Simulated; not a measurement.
# Li2Pb8Ce2, r2SCAN: a self-consistent calculation at fixed positions

Program: an electronic-structure code (development build), plane waves with its own PAW datasets. The cell is a known structure type with other elements put in, at an estimated volume. It was generated, and needn't be a real material.

## Input

Lengths are in Å, energies in eV and positions fractional. Keys for the starting density, mixing and convergence are left out.

```yaml
crystal:
  lattice:
    - [-1.503504, 0.0, 7.558658]
    - [6.592297, 0.0, 0.0]
    - [2.544397, 6.622221, 3.779329]
  atoms:
    - { symbol: Li, position: [0.86436, 0.61436, 0.27128] }
    - { symbol: Li, position: [0.13564, 0.38564, 0.72872] }
    - { symbol: Pb, position: [0.86651, 0.6339, 0.8729] }
    - { symbol: Pb, position: [0.26059, 0.9932, 0.8729] }
    - { symbol: Pb, position: [0.13349, 0.3661, 0.1271] }
    - { symbol: Pb, position: [0.73941, 0.0068, 0.1271] }
    - { symbol: Ce, position: [0.50037, 0.75037, 0.99926] }
    - { symbol: Ce, position: [0.49963, 0.24963, 0.00074] }
    - { symbol: Pb, position: [0.44454, 0.35385, 0.35298] }
    - { symbol: Pb, position: [0.20248, 0.79317, 0.35298] }
    - { symbol: Pb, position: [0.55546, 0.64615, 0.64702] }
    - { symbol: Pb, position: [0.79752, 0.20683, 0.64702] }
kpoints:
  mp_grid: { grid: [3, 3, 3], shift: [0.0, 0.0, 0.0] }
magnetization:
  spin_polarized: false
scf:
  occupations: { method: gaussian, width: 0.0137 }
  lower_state_search: standard
hamiltonian:
  pseudopotentials: { kind: paw }
  xc: r2scan
basis:
  ecutwfc: 500
```

## Result

- Free energy: -108953.8940 eV per cell, -9079.4912 eV per atom (its zero depends on the PAW datasets)
- Energy extrapolated to zero smearing: -108953.8930 eV per cell
- Valence electrons: 142
- k-points at the start of the run: 10
- Spin: not polarised

Electrons near each atom are the smooth valence density's integral over a sphere (radii in Å: Li 1.40, Pb 1.40, Ce 1.40). The spheres may overlap, only waves up to 11 Å⁻¹ are summed, and the values aren't ionic charges.

| Atom | Electrons |
|---|---|
| Li 1 | 2.56 |
| Li 2 | 2.56 |
| Pb 3 | 12.11 |
| Pb 4 | 12.11 |
| Pb 5 | 12.11 |
| Pb 6 | 12.11 |
| Ce 7 | 9.72 |
| Ce 8 | 9.72 |
| Pb 9 | 12.08 |
| Pb 10 | 12.08 |
| Pb 11 | 12.08 |
| Pb 12 | 12.08 |

Long-wave Fourier components of the smooth valence density, as its integral over the cell times exp(-iG·r), in electrons:

| h k l | d, Å | Re | Im |
|---|---|---|---|
| 0 0 1 | 6.622 | 23.2 | 0.00 |
| 1 0 0 | 6.565 | -17.0 | 0.00 |
| 1 0 1 | 6.565 | -17.0 | 0.00 |
| 0 1 0 | 5.810 | -3.78 | 0.00 |
| 0 1 1 | 5.810 | 3.78 | 0.00 |
| 1 -1 -1 | 4.217 | -6.88 | 0.00 |
| 1 -1 1 | 4.217 | 6.88 | 0.00 |
| 1 0 2 | 3.812 | 14.3 | 0.00 |
| 1 0 -1 | 3.812 | 14.3 | 0.00 |
| 2 0 1 | 3.779 | -10.2 | 0.00 |
| 1 1 0 | 3.721 | 0.89 | 0.00 |
| 1 1 2 | 3.721 | -0.89 | 0.00 |
| 0 1 2 | 3.646 | -13.4 | 0.00 |
| 0 1 -1 | 3.646 | 13.4 | 0.00 |

This state isn't known to be the ground state.
